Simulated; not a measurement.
# LuBAl2Ru2, PBE: a self-consistent calculation at fixed positions

Program: an electronic-structure code (development build), plane waves with its own PAW datasets. The cell is a known structure type with other elements put in, then strained and with its atoms displaced. It was generated, and needn't be a real material.

## Input

Lengths are in Å, energies in eV and positions fractional. Keys for the starting density, mixing and convergence are left out.

```yaml
crystal:
  lattice:
    - [3.829607, -0.013766, 0.094295]
    - [-0.013766, 3.86308, -0.065727]
    - [0.126786, -0.088374, 5.539355]
  atoms:
    - { symbol: Lu, position: [0.984807, 0.005709, 0.491768] }
    - { symbol: B, position: [0.981668, 0.000437, 0.995103] }
    - { symbol: Al, position: [0.4969, 0.502737, 0.248708] }
    - { symbol: Al, position: [0.487876, 0.505417, 0.741086] }
    - { symbol: Ru, position: [0.00964, 0.496567, 0.009643] }
    - { symbol: Ru, position: [0.500124, 0.000407, 0.984691] }
kpoints:
  mp_grid: { grid: [5, 5, 3], shift: [0.5, 0.5, 0.0] }
magnetization:
  spin_polarized: false
scf:
  occupations: { method: fermi_dirac }
  lower_state_search: "off"
hamiltonian:
  pseudopotentials: { kind: paw }
  xc: pbe
basis:
  ecutwfc: 420
```

## Result

- Free energy: -27721.7709 eV per cell, -4620.2952 eV per atom (its zero depends on the PAW datasets)
- Energy extrapolated to zero smearing: -27721.7259 eV per cell
- Valence electrons: 66
- k-points at the start of the run: 38
- Spin: not polarised

Electrons near each atom are the smooth valence density's integral over a sphere (radii in Å: Lu 1.40, B 1.15, Al 1.40, Ru 1.40). The spheres may overlap, only waves up to 11 Å⁻¹ are summed, and the values aren't ionic charges.

| Atom | Electrons |
|---|---|
| Lu 1 | 22.91 |
| B 2 | 3.99 |
| Al 3 | 2.96 |
| Al 4 | 2.93 |
| Ru 5 | 16.18 |
| Ru 6 | 16.19 |

Long-wave Fourier components of the smooth valence density, as its integral over the cell times exp(-iG·r), in electrons:

| h k l | d, Å | Re | Im |
|---|---|---|---|
| 0 0 1 | 5.532 | 7.75 | -0.58 |
| 0 1 0 | 3.861 | 19.0 | -0.93 |
| 1 0 0 | 3.826 | 18.9 | 1.27 |
| 1 0 1 | 3.219 | -16.1 | -4.66 |
| 0 1 -1 | 3.216 | -16.2 | -0.39 |
| 0 1 1 | 3.119 | -16.1 | 1.13 |
| 1 0 -1 | 3.080 | -15.9 | 0.36 |
| 0 0 2 | 2.766 | 34.4 | 2.34 |
| 1 -1 0 | 2.726 | 0.23 | 3.07 |
| 1 1 0 | 2.710 | 0.34 | 1.51 |
| 1 -1 1 | 2.502 | -29.9 | -2.23 |
| 1 1 1 | 2.444 | -29.3 | -1.45 |
| 1 1 -1 | 2.424 | -29.2 | 0.58 |
| 1 -1 -1 | 2.392 | -28.7 | -0.17 |

This state isn't known to be the ground state.
